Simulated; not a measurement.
# Ga2Ru2, a composed functional +U: a self-consistent calculation at fixed positions

Program: an electronic-structure code (development build), plane waves with its own PAW datasets. The cell is strained, with displaced atoms. It was generated, and needn't be a real material.

## Input

Lengths are in Å, energies in eV and positions fractional. Keys for the starting density, mixing and convergence are left out.

```yaml
crystal:
  lattice:
    - [3.049542, -0.131275, -2.924423]
    - [-0.037093, 2.973014, 0.094182]
    - [3.062523, 0.057089, 2.937404]
  atoms:
    - { symbol: Ga, position: [0.080185, 0.001447, 0.928936] }
    - { symbol: Ga, position: [0.491621, 0.057666, 0.522476] }
    - { symbol: Ru, position: [0.959937, 0.478205, 0.490186] }
    - { symbol: Ru, position: [0.579151, 0.510864, 0.937623] }
kpoints:
  mp_grid: { grid: [4, 6, 4], shift: [0.0, 0.5, 0.0] }
magnetization:
  spin_polarized: false
scf:
  occupations: { method: fermi_dirac, width: 0.0692 }
  lower_state_search: "off"
hamiltonian:
  pseudopotentials: { kind: paw }
  xc:
    exchange: { pbe: { weight: 1.0, kappa: 0.801, mu: 0.1332 } }
    correlation: pbesol
  hubbard:
    projectors: all-electron-ortho-atomic
    sites: [{ species: Ga, l: d, u_eff: 4.07 }]
basis:
  ecutwfc: 420
```

## Result

- Free energy: -19142.8494 eV per cell, -4785.7123 eV per atom (its zero depends on the PAW datasets)
- Energy extrapolated to zero smearing: -19142.8283 eV per cell
- Valence electrons: 58
- k-points at the start of the run: 48
- Spin: not polarised

Electrons near each atom are the smooth valence density's integral over a sphere (radii in Å: Ga 1.40, Ru 1.40). The spheres may overlap, only waves up to 11 Å⁻¹ are summed, and the values aren't ionic charges.

| Atom | Electrons |
|---|---|
| Ga 1 | 12.71 |
| Ga 2 | 12.95 |
| Ru 3 | 15.56 |
| Ru 4 | 15.64 |

Eigenvalues of the Hubbard occupation matrices (for one spin):

- Ga 1 3d: 1.00 1.00 1.00 1.00 1.00
- Ga 2 3d: 1.00 1.00 1.00 1.00 1.00

Long-wave Fourier components of the smooth valence density, as the integral over the cell of the density times exp(-iG·r), in electrons:

| h k l | d, Å | Re | Im |
|---|---|---|---|
| 0 0 1 | 4.239 | -1.85 | 10.1 |
| 1 0 0 | 4.215 | -0.20 | 3.27 |
| 1 0 1 | 3.055 | -0.87 | -3.38 |
| 0 1 0 | 2.968 | -1.62 | -3.99 |
| 1 0 -1 | 2.926 | -1.26 | -0.02 |
| 1 -1 0 | 2.502 | -0.96 | -11.4 |
| 0 1 1 | 2.465 | 0.52 | 6.36 |
| 0 1 -1 | 2.399 | 0.15 | 2.26 |
| 1 1 0 | 2.358 | -1.21 | -8.21 |
| 1 -1 1 | 2.156 | 27.3 | 2.54 |
| 1 -1 -1 | 2.154 | 21.4 | -6.46 |
| 0 0 2 | 2.119 | 22.2 | 8.84 |
| 2 0 0 | 2.108 | 19.9 | -7.56 |
| 1 1 1 | 2.103 | 25.4 | -1.98 |

This state isn't known to be the ground state.
